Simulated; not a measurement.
# Se8Al4Li4, PBE: a self-consistent calculation at fixed positions

Program: an electronic-structure code (development build), plane waves with its own PAW datasets. The cell is a crystal's, with a point defect. It was generated, and needn't be a real material.

## Input

Lengths are in Å, energies in eV and positions fractional. Keys for the starting density, mixing and convergence are left out.

```yaml
crystal:
  lattice:
    - [6.845432, -0.002446, -0.002913]
    - [-0.002964, 8.325283, 0.021329]
    - [-0.002785, 0.016833, 6.574632]
  atoms:
    - { symbol: Se, position: [0.068892, 0.117006, 0.645048] }
    - { symbol: Se, position: [0.943686, 0.885031, 0.135167] }
    - { symbol: Se, position: [0.435421, 0.597223, 0.155665] }
    - { symbol: Se, position: [0.544872, 0.394399, 0.636483] }
    - { symbol: Se, position: [0.39752, 0.121651, 0.106575] }
    - { symbol: Se, position: [0.604478, 0.853114, 0.634231] }
    - { symbol: Se, position: [0.112157, 0.642427, 0.59641] }
    - { symbol: Se, position: [0.912188, 0.356817, 0.111399] }
    - { symbol: Al, position: [0.061946, 0.110781, 0.992403] }
    - { symbol: Li, position: [0.937133, 0.858485, 0.506023] }
    - { symbol: Al, position: [0.427878, 0.626779, 0.486197] }
    - { symbol: Al, position: [0.571679, 0.383289, 0.010688] }
    - { symbol: Li, position: [0.103451, 0.62526, 0.99891] }
    - { symbol: Li, position: [0.904655, 0.388085, 0.498046] }
    - { symbol: Al, position: [0.406491, 0.118151, 0.474916] }
    - { symbol: Li, position: [0.616557, 0.885521, 0.016461] }
kpoints:
  mp_grid: { grid: [3, 2, 3], shift: [0.0, 0.5, 0.0] }
magnetization:
  spin_polarized: false
scf:
  occupations: { method: fermi_dirac }
  lower_state_search: "off"
hamiltonian:
  pseudopotentials: { kind: paw }
  xc: pbe
basis:
  ecutwfc: 420
```

## Result

- Free energy: -46736.0079 eV per cell, -2921.0005 eV per atom (its zero depends on the PAW datasets)
- Energy extrapolated to zero smearing: -46736.0077 eV per cell
- Valence electrons: 152
- k-points at the start of the run: 9
- Spin: not polarised

Electrons near each atom are the smooth valence density's integral over a sphere (radii in Å: Se 1.40, Al 1.40, Li 1.40). The spheres may overlap, only waves up to 11 Å⁻¹ are summed, and the values aren't ionic charges.

| Atom | Electrons |
|---|---|
| Se 1 | 15.15 |
| Se 2 | 15.21 |
| Se 3 | 15.34 |
| Se 4 | 15.18 |
| Se 5 | 15.18 |
| Se 6 | 15.03 |
| Se 7 | 15.21 |
| Se 8 | 15.14 |
| Al 9 | 2.46 |
| Li 10 | 3.15 |
| Al 11 | 2.60 |
| Al 12 | 2.25 |
| Li 13 | 2.68 |
| Li 14 | 2.67 |
| Al 15 | 1.80 |
| Li 16 | 2.80 |

Long-wave Fourier components of the smooth valence density, as the integral over the cell of the density times exp(-iG·r), in electrons:

| h k l | d, Å | Re | Im |
|---|---|---|---|
| 0 1 0 | 8.325 | -0.65 | 2.09 |
| 1 0 0 | 6.845 | 1.41 | -3.85 |
| 0 0 1 | 6.575 | 0.12 | -0.38 |
| 1 -1 0 | 5.289 | 12.3 | 2.29 |
| 1 1 0 | 5.286 | 9.95 | 1.18 |
| 0 1 1 | 5.173 | 4.56 | -7.60 |
| 0 1 -1 | 5.147 | 4.86 | -11.7 |
| 1 0 -1 | 4.744 | 0.58 | 3.00 |
| 1 0 1 | 4.740 | -0.66 | 0.01 |
| 0 2 0 | 4.163 | 2.39 | 2.07 |
| 1 -1 -1 | 4.129 | 0.77 | -6.48 |
| 1 1 1 | 4.125 | -3.82 | -7.18 |
| 1 1 -1 | 4.114 | -3.90 | -3.11 |
| 1 -1 1 | 4.113 | -4.64 | -1.05 |

This state isn't known to be the ground state.
